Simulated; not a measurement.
# Gd4MoCuSi4C2, r2SCAN: a self-consistent calculation at fixed positions

Program: an electronic-structure code (development build), plane waves with its own PAW datasets. The cell is a crystal's, with a point defect. It was generated, and needn't be a real material.

## Input

Lengths are in Å, energies in eV and positions fractional. Keys for the starting density, mixing and convergence are left out.

```yaml
crystal:
  lattice:
    - [6.995463, -0.002109, 0.024527]
    - [-0.002109, 6.954431, 0.00238]
    - [0.014735, 0.00143, 4.192207]
  atoms:
    - { symbol: Gd, position: [0.172331, 0.670519, 0.531629] }
    - { symbol: Gd, position: [0.350255, 0.152991, 0.540348] }
    - { symbol: Gd, position: [0.835224, 0.316859, 0.510993] }
    - { symbol: Gd, position: [0.685281, 0.847839, 0.48473] }
    - { symbol: Mo, position: [0.015351, 0.963859, 0.049923] }
    - { symbol: Cu, position: [0.52585, 0.506479, 0.018707] }
    - { symbol: Si, position: [0.373803, 0.872662, 0.060419] }
    - { symbol: Si, position: [0.142542, 0.358164, 0.988026] }
    - { symbol: Si, position: [0.623677, 0.135462, 0.960881] }
    - { symbol: Si, position: [0.847576, 0.618392, 0.994909] }
    - { symbol: C, position: [0.989908, 0.976501, 0.518143] }
    - { symbol: C, position: [0.4999, 0.488888, 0.494304] }
kpoints:
  mp_grid: { grid: [3, 3, 4], shift: [0.0, 0.0, 0.0] }
magnetization:
  spin_polarized: false
scf:
  occupations: { method: fermi_dirac }
  lower_state_search: standard
hamiltonian:
  pseudopotentials: { kind: paw }
  xc: r2scan
total_charge: 1
basis:
  ecutwfc: 500
```

## Result

- Free energy: -52027.4286 eV per cell, -4335.6190 eV per atom (its zero depends on the PAW datasets)
- Energy extrapolated to zero smearing: -52027.1771 eV per cell
- Valence electrons: 128
- k-points at the start of the run: 19
- Spin: not polarised

Electrons near each atom are the smooth valence density's integral over a sphere (radii in Å: Gd 1.40, Mo 1.40, Cu 1.40, Si 1.40, C 1.06). The spheres may overlap, only waves up to 11 Å⁻¹ are summed, and the values aren't ionic charges.

| Atom | Electrons |
|---|---|
| Gd 1 | 15.91 |
| Gd 2 | 15.98 |
| Gd 3 | 15.91 |
| Gd 4 | 16.01 |
| Mo 5 | 12.76 |
| Cu 6 | 18.70 |
| Si 7 | 3.44 |
| Si 8 | 3.19 |
| Si 9 | 3.43 |
| Si 10 | 3.38 |
| C 11 | 3.84 |
| C 12 | 3.44 |

Long-wave Fourier components of the smooth valence density, as its integral over the cell times exp(-iG·r), in electrons:

| h k l | d, Å | Re | Im |
|---|---|---|---|
| 1 0 0 | 6.995 | -6.16 | 3.41 |
| 0 1 0 | 6.954 | -1.69 | 2.76 |
| 1 -1 0 | 4.933 | 13.3 | -5.84 |
| 1 1 0 | 4.930 | 17.2 | 1.94 |
| 0 0 1 | 4.192 | -24.4 | 0.77 |
| 1 0 1 | 3.607 | -2.73 | -0.02 |
| 0 1 1 | 3.591 | -6.57 | 1.27 |
| 0 1 -1 | 3.589 | -13.9 | 3.72 |
| 1 0 -1 | 3.585 | -11.2 | 0.22 |
| 2 0 0 | 3.498 | 3.82 | -3.11 |
| 0 2 0 | 3.477 | 5.87 | 2.71 |
| 1 1 1 | 3.202 | 22.1 | -9.84 |
| 1 -1 1 | 3.202 | 30.1 | -11.2 |
| 1 -1 -1 | 3.188 | 25.3 | 1.69 |

This state isn't known to be the ground state.
